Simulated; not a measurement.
# CeCuGa3, a composed functional: a self-consistent calculation at fixed positions

Program: an electronic-structure code (development build), plane waves with its own PAW datasets. The cell is strained, with displaced atoms. It was generated, and needn't be a real material.

## Input

Lengths are in Å, energies in eV and positions fractional. Keys for the starting density, mixing and convergence are left out.

```yaml
crystal:
  lattice:
    - [0.019162, 4.339349, -0.004601]
    - [4.272869, 0.019162, 0.017629]
    - [2.124362, 2.184907, -5.160596]
  atoms:
    - { symbol: Ce, position: [0.12652, 0.120444, 0.742161] }
    - { symbol: Cu, position: [0.548895, 0.512389, 0.952611] }
    - { symbol: Ga, position: [0.914547, 0.381124, 0.243594] }
    - { symbol: Ga, position: [0.366699, 0.875855, 0.236426] }
    - { symbol: Ga, position: [0.772426, 0.716197, 0.499901] }
kpoints:
  mp_grid: { grid: [5, 5, 4], shift: [0.0, 0.0, 0.0] }
magnetization:
  spin_polarized: false
scf:
  occupations: { method: fermi_dirac }
  lower_state_search: "off"
hamiltonian:
  pseudopotentials: { kind: paw }
  xc:
    exchange: { pbe: { weight: 1.0, kappa: 1.051, mu: 0.1893 } }
    correlation: pbe
basis:
  ecutwfc: 420
```

## Result

- Free energy: -24477.4285 eV per cell, -4895.4857 eV per atom (its zero depends on the PAW datasets)
- Energy extrapolated to zero smearing: -24477.3083 eV per cell
- Valence electrons: 70
- k-points at the start of the run: 51
- Spin: not polarised

Electrons near each atom are the smooth valence density's integral over a sphere (radii in Å: Ce 1.40, Cu 1.40, Ga 1.40). The spheres may overlap, only waves up to 11 Å⁻¹ are summed, and the values aren't ionic charges.

| Atom | Electrons |
|---|---|
| Ce 1 | 9.25 |
| Cu 2 | 18.68 |
| Ga 3 | 12.14 |
| Ga 4 | 12.13 |
| Ga 5 | 12.34 |

Long-wave Fourier components of the smooth valence density, as its integral over the cell times exp(-iG·r), in electrons:

| h k l | d, Å | Re | Im |
|---|---|---|---|
| 0 0 1 | 5.167 | 6.20 | -9.04 |
| 1 0 1 | 4.004 | -15.8 | -7.66 |
| 1 0 0 | 3.998 | -7.32 | 8.04 |
| 0 1 0 | 3.960 | -13.7 | 7.10 |
| 0 1 1 | 3.937 | -8.74 | -8.04 |
| 1 1 1 | 3.058 | 10.4 | 0.74 |
| 1 -1 0 | 3.031 | 9.26 | -5.29 |
| 1 0 2 | 2.701 | -17.3 | 9.18 |
| 1 0 -1 | 2.695 | -13.6 | -1.78 |
| 0 1 -1 | 2.693 | -13.6 | -5.77 |
| 0 1 2 | 2.671 | -15.8 | 3.05 |
| 1 1 0 | 2.637 | 2.29 | -25.7 |
| 1 1 2 | 2.627 | 4.42 | 22.1 |
| 1 -1 1 | 2.623 | 5.85 | 23.9 |

This state isn't known to be the ground state.
